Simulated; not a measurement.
# O8Si2Na4, a composed functional: a self-consistent calculation at fixed positions

Program: an electronic-structure code (development build), plane waves with its own PAW datasets. The cell is a known structure type with other elements put in, at an estimated volume, with no exact symmetry. It was generated, and needn't be a real material.

## Input

Lengths are in Å, energies in eV and positions fractional. Keys for the starting density, mixing and convergence are left out.

```yaml
crystal:
  lattice:
    - [-0.02015929, 4.65509578, 4.57322894]
    - [4.59463923, -0.02321674, 4.57628639]
    - [4.5662235, 4.6297375, 0.00519899]
  atoms:
    - { symbol: O, position: [0.260477, 0.261214, 0.265706] }
    - { symbol: O, position: [0.294252, 0.737553, 0.733596] }
    - { symbol: O, position: [0.261031, 0.255935, 0.717851] }
    - { symbol: O, position: [0.730414, 0.289608, 0.740372] }
    - { symbol: O, position: [0.708444, 0.260496, 0.264577] }
    - { symbol: O, position: [0.738146, 0.739727, 0.733731] }
    - { symbol: O, position: [0.264665, 0.716068, 0.261544] }
    - { symbol: O, position: [0.739013, 0.738277, 0.285431] }
    - { symbol: Si, position: [0.376328, 0.371802, 0.372012] }
    - { symbol: Si, position: [0.628955, 0.622754, 0.622685] }
    - { symbol: Na, position: [0.99634, 0.999017, 0.004789] }
    - { symbol: Na, position: [0.498479, 0.00795, 0.995914] }
    - { symbol: Na, position: [0.997982, 0.001284, 0.50108] }
    - { symbol: Na, position: [0.998904, 0.50279, 0.000587] }
kpoints:
  mp_grid: { grid: [4, 4, 4], shift: [0.0, 0.0, 0.0] }
magnetization:
  spin_polarized: false
scf:
  occupations: { method: tetrahedron }
  lower_state_search: "off"
hamiltonian:
  pseudopotentials: { kind: paw }
  xc: { exchange: r2scan, correlation: pbesol }
basis:
  ecutwfc: 500
```

## Result

- Free energy: -11803.4590 eV per cell, -843.1042 eV per atom (its zero depends on the PAW datasets)
- Valence electrons: 92
- k-points at the start of the run: 36
- Spin: not polarised

Electrons near each atom are the smooth valence density's integral over a sphere (radii in Å: O 0.95, Si 1.40, Na 1.40). The spheres may overlap, only waves up to 11 Å⁻¹ are summed, and the values aren't ionic charges.

| Atom | Electrons |
|---|---|
| O 1 | 5.61 |
| O 2 | 5.58 |
| O 3 | 5.56 |
| O 4 | 5.59 |
| O 5 | 5.60 |
| O 6 | 5.58 |
| O 7 | 5.55 |
| O 8 | 5.59 |
| Si 9 | 4.75 |
| Si 10 | 4.92 |
| Na 11 | 8.34 |
| Na 12 | 8.35 |
| Na 13 | 8.33 |
| Na 14 | 8.32 |

Long-wave Fourier components of the smooth valence density, as its integral over the cell times exp(-iG·r), in electrons:

| h k l | d, Å | Re | Im |
|---|---|---|---|
| 0 1 0 | 5.338 | 7.70 | -0.32 |
| 1 0 0 | 5.334 | 6.71 | 0.34 |
| 1 1 1 | 5.303 | -7.02 | 0.33 |
| 0 0 1 | 5.295 | 7.14 | -0.06 |
| 1 0 1 | 4.654 | 0.01 | -0.66 |
| 0 1 1 | 4.590 | -0.01 | -0.39 |
| 1 1 0 | 4.572 | -0.17 | 0.38 |
| 1 -1 0 | 3.285 | 3.08 | -0.68 |
| 2 1 1 | 3.262 | -2.99 | -0.02 |
| 0 1 -1 | 3.261 | 2.67 | -0.36 |
| 1 1 2 | 3.251 | -2.86 | -0.24 |
| 1 2 1 | 3.242 | -2.70 | -0.33 |
| 1 0 -1 | 3.236 | 2.89 | 0.60 |
| 1 -1 1 | 2.807 | -15.3 | -0.72 |

This state isn't known to be the ground state.
